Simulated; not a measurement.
# PdCl2, a composed functional +U: a self-consistent calculation at fixed positions

Program: an electronic-structure code (development build), plane waves with its own PAW datasets. The cell is a known structure type with other elements put in, at an estimated volume. It was generated, and needn't be a real material.

## Input

Lengths are in Å, energies in eV and positions fractional. Keys for the starting density, mixing and convergence are left out.

```yaml
crystal:
  lattice:
    - [3.56157738, 0.0, 0.0]
    - [-1.78078869, 3.08441885, 0.0]
    - [0.0, -2.05627562, 5.8086286]
  atoms:
    - { symbol: Pd, position: [0.0, 0.0, 0.0] }
    - { symbol: Cl, position: [0.25, 0.5, 0.75] }
    - { symbol: Cl, position: [0.75, 0.5, 0.25] }
kpoints:
  mp_grid: { grid: [6, 6, 3], shift: [0.0, 0.5, 0.0] }
magnetization:
  spin_polarized: false
scf:
  occupations: { method: gaussian, width: 0.0626 }
  lower_state_search: "off"
hamiltonian:
  pseudopotentials: { kind: paw }
  xc: { exchange: r2scan, correlation: pbe }
  hubbard:
    projectors: all-electron-ortho-atomic
    sites: [{ species: Pd, l: d, u_eff: 0.55 }]
basis:
  ecutwfc: 500
```

## Result

- Free energy: -9153.4449 eV per cell, -3051.1483 eV per atom (its zero depends on the PAW datasets)
- Energy extrapolated to zero smearing: -9153.4349 eV per cell
- Valence electrons: 32
- k-points at the start of the run: 33
- Spin: not polarised

Electrons near each atom are the smooth valence density's integral over a sphere (radii in Å: Pd 1.40, Cl 1.28). The spheres may overlap, only waves up to 11 Å⁻¹ are summed, and the values aren't ionic charges.

| Atom | Electrons |
|---|---|
| Pd 1 | 17.09 |
| Cl 2 | 6.21 |
| Cl 3 | 6.21 |

Eigenvalues of the Hubbard occupation matrices (for one spin):

- Pd 1 4d: 0.73 0.73 0.99 0.99 0.99

Long-wave Fourier components of the smooth valence density, as its integral over the cell times exp(-iG·r), in electrons:

| h k l | d, Å | Re | Im |
|---|---|---|---|
| 0 0 1 | 5.809 | 15.7 | 0.00 |
| 0 1 -1 | 3.037 | 11.7 | 0.00 |
| 1 0 0 | 3.037 | 11.7 | 0.00 |
| 1 -1 0 | 3.037 | 11.7 | 0.00 |
| 0 1 0 | 2.908 | 4.70 | 0.00 |
| 1 0 -1 | 2.908 | 4.71 | 0.00 |
| 1 -1 1 | 2.908 | 4.71 | 0.00 |
| 0 0 2 | 2.904 | 4.71 | 0.00 |
| 0 1 -2 | 2.517 | 15.0 | 0.00 |
| 1 0 1 | 2.517 | 15.0 | 0.00 |
| 1 -1 -1 | 2.517 | 15.0 | 0.00 |
| 0 1 1 | 2.310 | 8.99 | 0.00 |
| 1 0 -2 | 2.310 | 8.99 | 0.00 |
| 1 -1 2 | 2.310 | 8.99 | 0.00 |

This state isn't known to be the ground state.
